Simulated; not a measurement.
# O6Ba2CCo, PBE +U: a self-consistent calculation at fixed positions

Program: an electronic-structure code (development build), plane waves with its own PAW datasets. The cell is a known structure type with other elements put in, then strained and with its atoms displaced. It was generated, and needn't be a real material.

## Input

Lengths are in Å, energies in eV and positions fractional. Keys for the starting density, mixing and convergence are left out.

```yaml
crystal:
  lattice:
    - [0.017747, 3.812543, 3.798292]
    - [3.872576, -0.018716, 3.834755]
    - [4.033613, 4.010042, -0.179753]
  atoms:
    - { symbol: O, position: [0.795878, 0.265258, 0.281903] }
    - { symbol: O, position: [0.283119, 0.759521, 0.239973] }
    - { symbol: O, position: [0.241113, 0.748608, 0.746159] }
    - { symbol: O, position: [0.69757, 0.276409, 0.735032] }
    - { symbol: O, position: [0.247885, 0.275622, 0.699763] }
    - { symbol: O, position: [0.730626, 0.783106, 0.250213] }
    - { symbol: Ba, position: [0.251496, 0.209015, 0.287609] }
    - { symbol: Ba, position: [0.74358, 0.741982, 0.728829] }
    - { symbol: C, position: [0.467777, 0.50431, 0.498281] }
    - { symbol: Co, position: [0.016534, 0.967729, 0.002283] }
kpoints:
  mp_grid: { grid: [4, 4, 4], shift: [0.0, 0.5, 0.5] }
magnetization:
  spin_polarized: true
scf:
  occupations: { method: fermi_dirac }
hamiltonian:
  pseudopotentials: { kind: paw }
  xc: pbe
  hubbard:
    projectors: all-electron-ortho-atomic
    sites: [{ species: Co, l: d, u_eff: 6.02 }]
basis:
  ecutwfc: 420
```

## Result

- Free energy: -20671.3022 eV per cell, -2067.1302 eV per atom (its zero depends on the PAW datasets)
- Energy extrapolated to zero smearing: -20671.2123 eV per cell
- Valence electrons: 77
- k-points at the start of the run: 32
- Spin: collinear
- Total spin moment of the cell: about 1.1 μB

Electrons near each atom are the smooth valence density's integral over a sphere (radii in Å: O 0.95, Ba 1.40, C 1.06, Co 1.39). The spheres may overlap, only waves up to 11 Å⁻¹ are summed, and the values aren't ionic charges. The spin moments are the program's own, from other spheres that don't overlap.

| Atom | Electrons | Spin moment, μB |
|---|---|---|
| O 1 | 5.51 | -0.29 |
| O 2 | 5.59 | -0.12 |
| O 3 | 5.60 | -0.19 |
| O 4 | 5.48 | -0.34 |
| O 5 | 5.59 | -0.10 |
| O 6 | 5.57 | -0.36 |
| Ba 7 | 7.55 | -0.02 |
| Ba 8 | 7.46 | -0.01 |
| C 9 | 3.21 | 0.12 |
| Co 10 | 16.85 | 2.27 |

Eigenvalues of the Hubbard occupation matrices (spin up; spin down):

- Co 10 3d: 0.92 0.96 0.99 0.99 0.99; 0.07 0.12 0.17 0.99 0.99

Long-wave Fourier components of the smooth valence density, as its integral over the cell times exp(-iG·r), in electrons:

| h k l | d, Å | Re | Im |
|---|---|---|---|
| 0 0 1 | 4.738 | 6.35 | -0.31 |
| 0 1 0 | 4.488 | 11.7 | 3.24 |
| 1 1 1 | 4.457 | 8.34 | 1.74 |
| 1 0 0 | 4.431 | 9.66 | -2.53 |
| 0 1 1 | 3.939 | 15.9 | 2.20 |
| 1 0 1 | 3.913 | 15.8 | -1.79 |
| 1 1 0 | 3.900 | 15.5 | -0.80 |
| 0 1 -1 | 2.840 | 11.5 | 8.66 |
| 1 1 2 | 2.839 | 12.2 | 4.88 |
| 1 0 -1 | 2.821 | 11.1 | 0.51 |
| 1 2 1 | 2.725 | 11.0 | 7.84 |
| 1 -1 0 | 2.717 | 10.5 | -2.64 |
| 2 1 1 | 2.691 | 9.99 | -2.90 |
| 0 1 2 | 2.437 | 10.2 | 1.14 |

This state isn't known to be the ground state.
